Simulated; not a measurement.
# NdB12, PBE: a self-consistent calculation at fixed positions

Program: an electronic-structure code (development build), plane waves with its own PAW datasets. The cell is a slab in vacuum. It was generated, and needn't be a real material.

## Input

Lengths are in Å, energies in eV and positions fractional. Keys for the starting density, mixing and convergence are left out.

```yaml
crystal:
  lattice:
    - [5.286426, 0.0, 0.0]
    - [2.784781, -4.708864, 0.0]
    - [0.0, 0.0, 13.395793]
  atoms:
    - { symbol: Nd, position: [0.269757, 0.311561, 0.307819] }
    - { symbol: B, position: [0.653984, 0.973118, 0.128118] }
    - { symbol: B, position: [0.834526, 0.568858, 0.027933] }
    - { symbol: B, position: [0.655294, 0.298648, 0.145382] }
    - { symbol: B, position: [0.415785, 0.759175, 0.260011] }
    - { symbol: B, position: [0.945424, 0.653436, 0.133444] }
    - { symbol: B, position: [0.720638, 0.377553, 0.249814] }
    - { symbol: B, position: [0.307804, 0.641219, 0.150494] }
    - { symbol: B, position: [0.546089, 0.852383, 0.021074] }
    - { symbol: B, position: [0.981156, 0.289427, 0.143693] }
    - { symbol: B, position: [0.706124, 0.760005, 0.262614] }
    - { symbol: B, position: [0.293435, 0.958774, 0.134489] }
    - { symbol: B, position: [0.495754, 0.526518, 0.034867] }
kpoints:
  mp_grid: { grid: [4, 4, 1], shift: [0.0, 0.0, 0.0] }
magnetization:
  spin_polarized: false
scf:
  occupations: { method: fermi_dirac }
  lower_state_search: "off"
hamiltonian:
  pseudopotentials: { kind: paw }
  xc: pbe
basis:
  ecutwfc: 420
```

## Result

- Free energy: -9189.8474 eV per cell, -706.9113 eV per atom (its zero depends on the PAW datasets)
- Energy extrapolated to zero smearing: -9189.5168 eV per cell
- Valence electrons: 50
- k-points at the start of the run: 10
- Spin: not polarised

Electrons near each atom are the smooth valence density's integral over a sphere (radii in Å: Nd 1.40, B 1.15). The spheres may overlap, only waves up to 11 Å⁻¹ are summed, and the values aren't ionic charges.

| Atom | Electrons |
|---|---|
| Nd 1 | 11.53 |
| B 2 | 3.15 |
| B 3 | 3.12 |
| B 4 | 3.55 |
| B 5 | 3.22 |
| B 6 | 3.24 |
| B 7 | 3.11 |
| B 8 | 3.27 |
| B 9 | 3.07 |
| B 10 | 3.18 |
| B 11 | 2.96 |
| B 12 | 3.14 |
| B 13 | 2.72 |

Long-wave Fourier components of the smooth valence density, as its integral over the cell times exp(-iG·r), in electrons:

| h k l | d, Å | Re | Im |
|---|---|---|---|
| 0 0 1 | 13.396 | 14.6 | -35.9 |
| 0 0 2 | 6.698 | -12.3 | -9.17 |
| 0 1 0 | 4.709 | -7.19 | -2.91 |
| 1 1 0 | 4.668 | -8.54 | -1.85 |
| 1 0 0 | 4.550 | -6.57 | -3.48 |
| 0 0 3 | 4.465 | 3.97 | 1.64 |
| 0 1 1 | 4.442 | -5.79 | 10.7 |
| 0 1 -1 | 4.442 | 4.04 | 0.69 |
| 1 1 1 | 4.409 | 1.80 | 2.38 |
| 1 1 -1 | 4.409 | 1.50 | -10.4 |
| 1 0 1 | 4.309 | -6.94 | 9.59 |
| 1 0 -1 | 4.309 | 2.97 | 1.64 |
| 0 1 2 | 3.852 | 7.38 | 4.80 |
| 0 1 -2 | 3.852 | -3.53 | 7.62 |

This state isn't known to be the ground state.
